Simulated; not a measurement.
# O4ClBi2Dy, PBE: a self-consistent calculation at fixed positions

Program: an electronic-structure code (development build), plane waves with its own PAW datasets. The cell matches entry 1526497 of the Crystallography Open Database, at 1.024 times its volume per atom.

## Input

Lengths are in Å, energies in eV and positions fractional. Keys for the starting density, mixing and convergence are left out.

```yaml
crystal:
  lattice:
    - [3.88536976, 0.0, 0.0]
    - [0.0, 3.88536976, 0.0]
    - [0.0, 0.0, 8.96212928]
  atoms:
    - { symbol: O, position: [0.5, 0.0, 0.842] }
    - { symbol: O, position: [0.0, 0.5, 0.842] }
    - { symbol: O, position: [0.5, 0.0, 0.158] }
    - { symbol: O, position: [0.0, 0.5, 0.158] }
    - { symbol: Cl, position: [0.0, 0.0, 0.5] }
    - { symbol: Bi, position: [0.5, 0.5, 0.7187] }
    - { symbol: Bi, position: [0.5, 0.5, 0.2813] }
    - { symbol: Dy, position: [0.0, 0.0, 0.0] }
kpoints:
  mp_grid: { grid: [5, 5, 2], shift: [0.0, 0.0, 0.5] }
magnetization:
  spin_polarized: true
scf:
  occupations: { method: gaussian, width: 0.2685 }
hamiltonian:
  pseudopotentials: { kind: paw }
  xc: pbe
basis:
  ecutwfc: 420
```

## Result

- Free energy: -38753.4849 eV per cell, -4844.1856 eV per atom (its zero depends on the PAW datasets)
- Energy extrapolated to zero smearing: -38753.3804 eV per cell
- Valence electrons: 81
- k-points at the start of the run: 25 (the crystal's symmetry wasn't imposed)
- Spin: collinear
- Total spin moment of the cell: about 5.0 μB

Electrons near each atom are the smooth valence density's integral over a sphere (radii in Å: O 0.95, Cl 1.28, Bi 1.40, Dy 1.40). The spheres may overlap, only waves up to 11 Å⁻¹ are summed, and the values aren't ionic charges. The spin moments are the program's own, from other spheres that don't overlap.

| Atom | Electrons | Spin moment, μB |
|---|---|---|
| O 1 | 5.69 | 0.02 |
| O 2 | 5.69 | 0.02 |
| O 3 | 5.69 | 0.02 |
| O 4 | 5.69 | 0.02 |
| Cl 5 | 6.19 | 0.00 |
| Bi 6 | 12.73 | 0.00 |
| Bi 7 | 12.73 | 0.00 |
| Dy 8 | 17.77 | 4.87 |

Long-wave Fourier components of the smooth valence density, as its integral over the cell times exp(-iG·r), in electrons:

| h k l | d, Å | Re | Im |
|---|---|---|---|
| 0 0 1 | 8.962 | 19.6 | 0.00 |
| 0 0 2 | 4.481 | -7.61 | 0.00 |
| 0 1 0 | 3.885 | -0.10 | 0.00 |
| 1 0 0 | 3.885 | -0.10 | 0.00 |
| 0 1 1 | 3.565 | 13.4 | 0.00 |
| 0 1 -1 | 3.565 | 13.4 | 0.00 |
| 1 0 1 | 3.565 | 13.4 | 0.00 |
| 1 0 -1 | 3.565 | 13.4 | 0.00 |
| 0 0 3 | 2.987 | -0.10 | 0.00 |
| 0 1 2 | 2.936 | 29.9 | 0.00 |
| 0 1 -2 | 2.936 | 29.9 | 0.00 |
| 1 0 2 | 2.936 | 29.9 | 0.00 |
| 1 0 -2 | 2.936 | 29.9 | 0.00 |
| 1 1 0 | 2.747 | 12.0 | 0.00 |

This state isn't known to be the ground state. An open f shell has many self-consistent states, and a run often ends in a higher one.
